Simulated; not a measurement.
# Si2Ru3Gd, r2SCAN +U: a self-consistent calculation at fixed positions

Program: an electronic-structure code (development build), plane waves with its own PAW datasets. The cell is a known structure type with other elements put in, at an estimated volume. It was generated, and needn't be a real material.

## Input

Lengths are in Å, energies in eV and positions fractional. Keys for the starting density, mixing and convergence are left out.

```yaml
crystal:
  lattice:
    - [2.97140589, 5.14662407, 0.0]
    - [-2.97140589, 5.14662407, 0.0]
    - [0.0, 0.0, 3.27957985]
  atoms:
    - { symbol: Si, position: [0.3333, 0.3334, 0.0], spin: 0.0 }
    - { symbol: Si, position: [0.6666, 0.6667, 0.0], spin: 0.0 }
    - { symbol: Ru, position: [0.5, 0.5, 0.5], spin: 2.0 }
    - { symbol: Ru, position: [0.5, 0.0, 0.5], spin: -2.0 }
    - { symbol: Ru, position: [0.0, 0.5, 0.5], spin: 2.0 }
    - { symbol: Gd, position: [0.0, 0.0, 0.0], spin: -7.0 }
kpoints:
  mp_grid: { grid: [4, 4, 6], shift: [0.0, 0.0, 0.0] }
magnetization:
  spin_polarized: true
scf:
  occupations: { method: fermi_dirac }
hamiltonian:
  pseudopotentials: { kind: paw }
  xc: r2scan
  hubbard:
    projectors: all-electron-ortho-atomic
    sites: [{ species: Gd, l: f, u_eff: 6.31 }]
basis:
  ecutwfc: 500
```

## Result

- Free energy: -28300.2019 eV per cell, -4716.7003 eV per atom (its zero depends on the PAW datasets)
- Energy extrapolated to zero smearing: -28300.1586 eV per cell
- Valence electrons: 74
- k-points at the start of the run: 40
- Spin: collinear
- Total spin moment of the cell: about -7.0 μB

Electrons near each atom are the smooth valence density's integral over a sphere (radii in Å: Si 1.40, Ru 1.40, Gd 1.40). The spheres may overlap, only waves up to 11 Å⁻¹ are summed, and the values aren't ionic charges. The spin moments are the program's own, from other spheres that don't overlap.

| Atom | Electrons | Spin moment, μB |
|---|---|---|
| Si 1 | 4.19 | 0.00 |
| Si 2 | 4.19 | 0.00 |
| Ru 3 | 15.43 | 0.11 |
| Ru 4 | 15.43 | 0.11 |
| Ru 5 | 15.43 | 0.11 |
| Gd 6 | 15.57 | -7.23 |

Eigenvalues of the Hubbard occupation matrices (spin up; spin down):

- Gd 6 4f: 0.00 0.00 0.00 0.00 0.00 0.00 0.00; 1.00 1.00 1.00 1.00 1.00 1.00 1.00

Long-wave Fourier components of the smooth valence density, as the integral over the cell of the density times exp(-iG·r), in electrons:

| h k l | d, Å | Re | Im |
|---|---|---|---|
| 1 0 0 | 5.147 | -1.57 | 0.00 |
| 0 1 0 | 5.147 | -1.57 | 0.00 |
| 1 1 0 | 5.147 | -1.56 | 0.00 |
| 0 0 1 | 3.280 | -17.6 | 0.00 |
| 1 -1 0 | 2.971 | 2.53 | 0.00 |
| 2 1 0 | 2.971 | 2.53 | 0.00 |
| 1 2 0 | 2.971 | 2.53 | 0.00 |
| 0 1 1 | 2.766 | 17.7 | 0.00 |
| 0 1 -1 | 2.766 | 17.7 | 0.00 |
| 1 0 1 | 2.766 | 17.7 | 0.00 |
| 1 0 -1 | 2.766 | 17.7 | 0.00 |
| 1 1 1 | 2.766 | 17.7 | 0.00 |
| 1 1 -1 | 2.766 | 17.7 | 0.00 |
| 2 0 0 | 2.573 | 32.9 | 0.00 |

This state isn't known to be the ground state.
